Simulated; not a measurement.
# Bi2Cs2Se6Zn2, PBE: a self-consistent calculation at fixed positions

Program: an electronic-structure code (development build), plane waves with its own PAW datasets. The cell is a known structure type with other elements put in, then strained and with its atoms displaced. It was generated, and needn't be a real material.

## Input

Lengths are in Å, energies in eV and positions fractional. Keys for the starting density, mixing and convergence are left out.

```yaml
crystal:
  lattice:
    - [4.262287, 0.014992, 0.006309]
    - [2.102177, -8.251266, 0.02801]
    - [-0.016688, 0.034031, -11.140179]
  atoms:
    - { symbol: Bi, position: [0.040988, 0.986541, 0.009869] }
    - { symbol: Bi, position: [0.995576, 0.01061, 0.494127] }
    - { symbol: Cs, position: [0.768491, 0.509094, 0.748354] }
    - { symbol: Cs, position: [0.234545, 0.52251, 0.241947] }
    - { symbol: Se, position: [0.406512, 0.238542, 0.938394] }
    - { symbol: Se, position: [0.650483, 0.764286, 0.414822] }
    - { symbol: Se, position: [0.588907, 0.736863, 0.04052] }
    - { symbol: Se, position: [0.394583, 0.216502, 0.574281] }
    - { symbol: Se, position: [0.078827, 0.907291, 0.769358] }
    - { symbol: Se, position: [0.007138, 0.079436, 0.249884] }
    - { symbol: Zn, position: [0.442902, 0.081013, 0.748722] }
    - { symbol: Zn, position: [0.562402, 0.919542, 0.268306] }
kpoints:
  mp_grid: { grid: [4, 2, 2], shift: [0.5, 0.5, 0.0] }
magnetization:
  spin_polarized: false
scf:
  occupations: { method: fermi_dirac, width: 0.0185 }
  lower_state_search: "off"
hamiltonian:
  pseudopotentials: { kind: paw }
  xc: pbe
basis:
  ecutwfc: 420
```

## Result

- Free energy: -75594.5116 eV per cell, -6299.5426 eV per atom (its zero depends on the PAW datasets)
- Energy extrapolated to zero smearing: -75594.5116 eV per cell
- Valence electrons: 168
- k-points at the start of the run: 8
- Spin: not polarised

Electrons near each atom are the smooth valence density's integral over a sphere (radii in Å: Bi 1.40, Cs 1.40, Se 1.40, Zn 1.40). The spheres may overlap, only waves up to 11 Å⁻¹ are summed, and the values aren't ionic charges.

| Atom | Electrons |
|---|---|
| Bi 1 | 12.67 |
| Bi 2 | 12.63 |
| Cs 3 | 6.69 |
| Cs 4 | 6.69 |
| Se 5 | 14.96 |
| Se 6 | 15.25 |
| Se 7 | 14.94 |
| Se 8 | 15.13 |
| Se 9 | 15.06 |
| Se 10 | 15.13 |
| Zn 11 | 11.47 |
| Zn 12 | 11.61 |

Long-wave Fourier components of the smooth valence density, as its integral over the cell times exp(-iG·r), in electrons:

| h k l | d, Å | Re | Im |
|---|---|---|---|
| 0 0 1 | 11.140 | 3.09 | -0.36 |
| 0 1 0 | 8.258 | 61.9 | 3.10 |
| 0 1 -1 | 6.654 | -23.5 | 3.68 |
| 0 1 1 | 6.615 | 15.3 | 2.65 |
| 0 0 2 | 5.570 | 0.51 | 8.42 |
| 0 1 -2 | 4.631 | 3.49 | -5.48 |
| 0 1 2 | 4.605 | -14.8 | 3.89 |
| 1 0 0 | 4.134 | -12.1 | -6.54 |
| 0 2 0 | 4.129 | 1.68 | -7.47 |
| 1 1 0 | 4.120 | -10.5 | -6.85 |
| 0 2 -1 | 3.880 | 0.47 | 5.49 |
| 1 0 -1 | 3.877 | -18.9 | -1.40 |
| 1 0 1 | 3.874 | 13.5 | -10.6 |
| 1 1 -1 | 3.870 | 22.5 | -3.55 |

This state isn't known to be the ground state.
